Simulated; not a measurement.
# Pb4S4Br4, PBEsol with spin-orbit coupling: a self-consistent calculation at fixed positions

Program: an electronic-structure code (development build), plane waves with its own PAW datasets. The cell is a known structure type with other elements put in, then strained and with its atoms displaced. It was generated, and needn't be a real material.

## Input

Lengths are in Å, energies in eV and positions fractional. Keys for the starting density, mixing and convergence are left out.

```yaml
crystal:
  lattice:
    - [8.081936, 0.003776, -0.001726]
    - [0.004567, 9.772161, 0.002759]
    - [-0.000863, 0.001141, 4.039128]
  atoms:
    - { symbol: Pb, position: [0.140414, 0.138433, 0.263327] }
    - { symbol: Pb, position: [0.843796, 0.854375, 0.690917] }
    - { symbol: Pb, position: [0.631537, 0.38399, 0.27639] }
    - { symbol: Pb, position: [0.369902, 0.622231, 0.789386] }
    - { symbol: S, position: [0.815905, 0.048613, 0.248996] }
    - { symbol: S, position: [0.200591, 0.952278, 0.780251] }
    - { symbol: S, position: [0.300896, 0.471979, 0.268943] }
    - { symbol: S, position: [0.712666, 0.532997, 0.774767] }
    - { symbol: Br, position: [0.481489, 0.843685, 0.24935] }
    - { symbol: Br, position: [0.511642, 0.152553, 0.757112] }
    - { symbol: Br, position: [0.979874, 0.6874, 0.252967] }
    - { symbol: Br, position: [0.018294, 0.315258, 0.72177] }
kpoints:
  mp_grid: { grid: [3, 2, 5], shift: [0.5, 0.0, 0.5] }
magnetization:
  noncollinear: true
  spin_orbit: true
scf:
  occupations: { method: fermi_dirac }
hamiltonian:
  pseudopotentials: { kind: paw_fr }
  xc: pbesol
basis:
  ecutwfc: 420
```

## Result

- Free energy: -61659.5280 eV per cell, -5138.2940 eV per atom (its zero depends on the PAW datasets)
- Energy extrapolated to zero smearing: -61659.3558 eV per cell
- Valence electrons: 108
- k-points at the start of the run: 16
- Spin: spinor wavefunctions, with every site's spin moment under 0.01 μB

Electrons near each atom are the smooth valence density's integral over a sphere (radii in Å: Pb 1.40, S 1.32, Br 1.40). The spheres may overlap, only waves up to 11 Å⁻¹ are summed, and the values aren't ionic charges.

| Atom | Electrons |
|---|---|
| Pb 1 | 11.93 |
| Pb 2 | 11.93 |
| Pb 3 | 11.98 |
| Pb 4 | 11.99 |
| S 5 | 5.11 |
| S 6 | 5.05 |
| S 7 | 5.24 |
| S 8 | 5.21 |
| Br 9 | 5.95 |
| Br 10 | 5.92 |
| Br 11 | 6.05 |
| Br 12 | 6.03 |

Long-wave Fourier components of the smooth valence density, as its integral over the cell times exp(-iG·r), in electrons:

| h k l | d, Å | Re | Im |
|---|---|---|---|
| 0 1 0 | 9.772 | -0.71 | 1.00 |
| 1 0 0 | 8.082 | -1.34 | 0.57 |
| 1 1 0 | 6.231 | 13.2 | -1.50 |
| 1 -1 0 | 6.225 | 18.0 | 0.37 |
| 0 2 0 | 4.886 | 1.82 | -0.56 |
| 1 2 0 | 4.183 | -26.8 | -1.19 |
| 1 -2 0 | 4.180 | 14.9 | 0.49 |
| 2 0 0 | 4.041 | -2.12 | 1.08 |
| 0 0 1 | 4.039 | -3.24 | -0.96 |
| 2 1 0 | 3.736 | -26.5 | -1.80 |
| 0 1 1 | 3.734 | -17.1 | 1.02 |
| 2 -1 0 | 3.733 | 26.4 | 1.35 |
| 0 1 -1 | 3.732 | 13.1 | 1.64 |
| 1 0 -1 | 3.614 | -2.41 | -3.19 |

This state isn't known to be the ground state.
